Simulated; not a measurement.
# V3B2Er, a composed functional: a self-consistent calculation at fixed positions

Program: an electronic-structure code (development build), plane waves with its own PAW datasets. The cell is a known structure type with other elements put in, at an estimated volume. It was generated, and needn't be a real material.

## Input

Lengths are in Å, energies in eV and positions fractional. Keys for the starting density, mixing and convergence are left out.

```yaml
crystal:
  lattice:
    - [2.68659236, 4.65331189, 0.0]
    - [-2.68659236, 4.65331189, 0.0]
    - [0.0, 0.0, 2.90776146]
  atoms:
    - { symbol: V, position: [0.5, 0.5, 0.5] }
    - { symbol: V, position: [0.5, 0.0, 0.5] }
    - { symbol: V, position: [0.0, 0.5, 0.5] }
    - { symbol: B, position: [0.3333, 0.3334, 0.0] }
    - { symbol: B, position: [0.6666, 0.6667, 0.0] }
    - { symbol: Er, position: [0.0, 0.0, 0.0] }
kpoints:
  mp_grid: { grid: [4, 4, 6], shift: [0.0, 0.0, 0.0] }
magnetization:
  spin_polarized: false
scf:
  occupations: { method: gaussian, width: 0.0371 }
  lower_state_search: standard
hamiltonian:
  pseudopotentials: { kind: paw }
  xc: { exchange: r2scan, correlation: pbesol }
basis:
  ecutwfc: 500
```

## Result

- Free energy: -21185.0450 eV per cell, -3530.8408 eV per atom (its zero depends on the PAW datasets)
- Energy extrapolated to zero smearing: -21185.0331 eV per cell
- Valence electrons: 67
- k-points at the start of the run: 52 (the crystal's symmetry wasn't imposed)
- Spin: not polarised

Electrons near each atom are the smooth valence density's integral over a sphere (radii in Å: V 1.40, B 1.15, Er 1.40). The spheres may overlap, only waves up to 11 Å⁻¹ are summed, and the values aren't ionic charges.

| Atom | Electrons |
|---|---|
| V 1 | 12.79 |
| V 2 | 12.79 |
| V 3 | 12.79 |
| B 4 | 3.31 |
| B 5 | 3.31 |
| Er 6 | 20.22 |

Long-wave Fourier components of the smooth valence density, as its integral over the cell times exp(-iG·r), in electrons:

| h k l | d, Å | Re | Im |
|---|---|---|---|
| 0 1 0 | 4.653 | 5.17 | 0.00 |
| 1 0 0 | 4.653 | 5.17 | 0.00 |
| 1 1 0 | 4.653 | 5.17 | 0.00 |
| 0 0 1 | 2.908 | -7.58 | 0.00 |
| 1 -1 0 | 2.687 | 8.36 | 0.00 |
| 1 2 0 | 2.687 | 8.36 | 0.00 |
| 2 1 0 | 2.687 | 8.36 | 0.00 |
| 0 1 1 | 2.466 | 18.6 | 0.00 |
| 0 1 -1 | 2.466 | 18.6 | 0.00 |
| 1 0 1 | 2.466 | 18.6 | 0.00 |
| 1 0 -1 | 2.466 | 18.6 | 0.00 |
| 1 1 1 | 2.466 | 18.6 | 0.00 |
| 1 1 -1 | 2.466 | 18.6 | 0.00 |
| 0 2 0 | 2.327 | 31.0 | 0.00 |

This state isn't known to be the ground state.
